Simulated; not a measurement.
# W3Ce3Mg3, PBE: a self-consistent calculation at fixed positions

Program: an electronic-structure code (development build), plane waves with its own PAW datasets. The cell is a known structure type with other elements put in, then strained and with its atoms displaced. It was generated, and needn't be a real material.

## Input

Lengths are in Å, energies in eV and positions fractional. Keys for the starting density, mixing and convergence are left out.

```yaml
crystal:
  lattice:
    - [7.867282, 0.125983, 0.054542]
    - [-3.824537, 6.827598, -0.075027]
    - [0.029894, -0.030224, 4.220387]
  atoms:
    - { symbol: W, position: [0.987054, 0.986686, 0.045334] }
    - { symbol: Ce, position: [0.432058, 0.001267, 0.025421] }
    - { symbol: Ce, position: [0.59381, 0.622218, 0.976014] }
    - { symbol: Ce, position: [0.990332, 0.394975, 0.03489] }
    - { symbol: Mg, position: [0.790546, 0.035051, 0.504297] }
    - { symbol: Mg, position: [0.19984, 0.234136, 0.456459] }
    - { symbol: Mg, position: [0.02411, 0.766416, 0.548368] }
    - { symbol: W, position: [0.662059, 0.349875, 0.511026] }
    - { symbol: W, position: [0.281503, 0.646783, 0.51083] }
kpoints:
  mp_grid: { grid: [3, 3, 4], shift: [0.0, 0.5, 0.5] }
magnetization:
  spin_polarized: false
scf:
  occupations: { method: fermi_dirac }
  lower_state_search: "off"
hamiltonian:
  pseudopotentials: { kind: paw }
  xc: pbe
basis:
  ecutwfc: 420
```

## Result

- Free energy: -56644.7950 eV per cell, -6293.8661 eV per atom (its zero depends on the PAW datasets)
- Energy extrapolated to zero smearing: -56644.4794 eV per cell
- Valence electrons: 108
- k-points at the start of the run: 18
- Spin: not polarised

Electrons near each atom are the smooth valence density's integral over a sphere (radii in Å: W 1.40, Ce 1.40, Mg 1.40). The spheres may overlap, only waves up to 11 Å⁻¹ are summed, and the values aren't ionic charges.

| Atom | Electrons |
|---|---|
| W 1 | 12.36 |
| Ce 2 | 9.30 |
| Ce 3 | 9.32 |
| Ce 4 | 9.41 |
| Mg 5 | 9.16 |
| Mg 6 | 9.13 |
| Mg 7 | 9.15 |
| W 8 | 12.15 |
| W 9 | 12.28 |

Long-wave Fourier components of the smooth valence density, as its integral over the cell times exp(-iG·r), in electrons:

| h k l | d, Å | Re | Im |
|---|---|---|---|
| 1 0 0 | 6.925 | 10.4 | 0.17 |
| 0 1 0 | 6.887 | 3.43 | -0.43 |
| 1 -1 0 | 6.737 | 0.99 | 2.93 |
| 0 0 1 | 4.220 | -13.0 | -2.66 |
| 1 1 0 | 4.022 | 16.3 | 2.89 |
| 2 -1 0 | 3.932 | 14.3 | 5.81 |
| 1 -2 0 | 3.911 | 9.89 | 2.98 |
| 0 1 -1 | 3.622 | 12.5 | 6.59 |
| 1 0 1 | 3.612 | -3.55 | 1.30 |
| 1 -1 1 | 3.608 | 9.04 | -1.00 |
| 1 0 -1 | 3.595 | 1.17 | 6.24 |
| 0 1 1 | 3.575 | 1.28 | -0.56 |
| 1 -1 -1 | 3.545 | 3.19 | 3.83 |
| 2 0 0 | 3.463 | 2.71 | -6.21 |

This state isn't known to be the ground state.
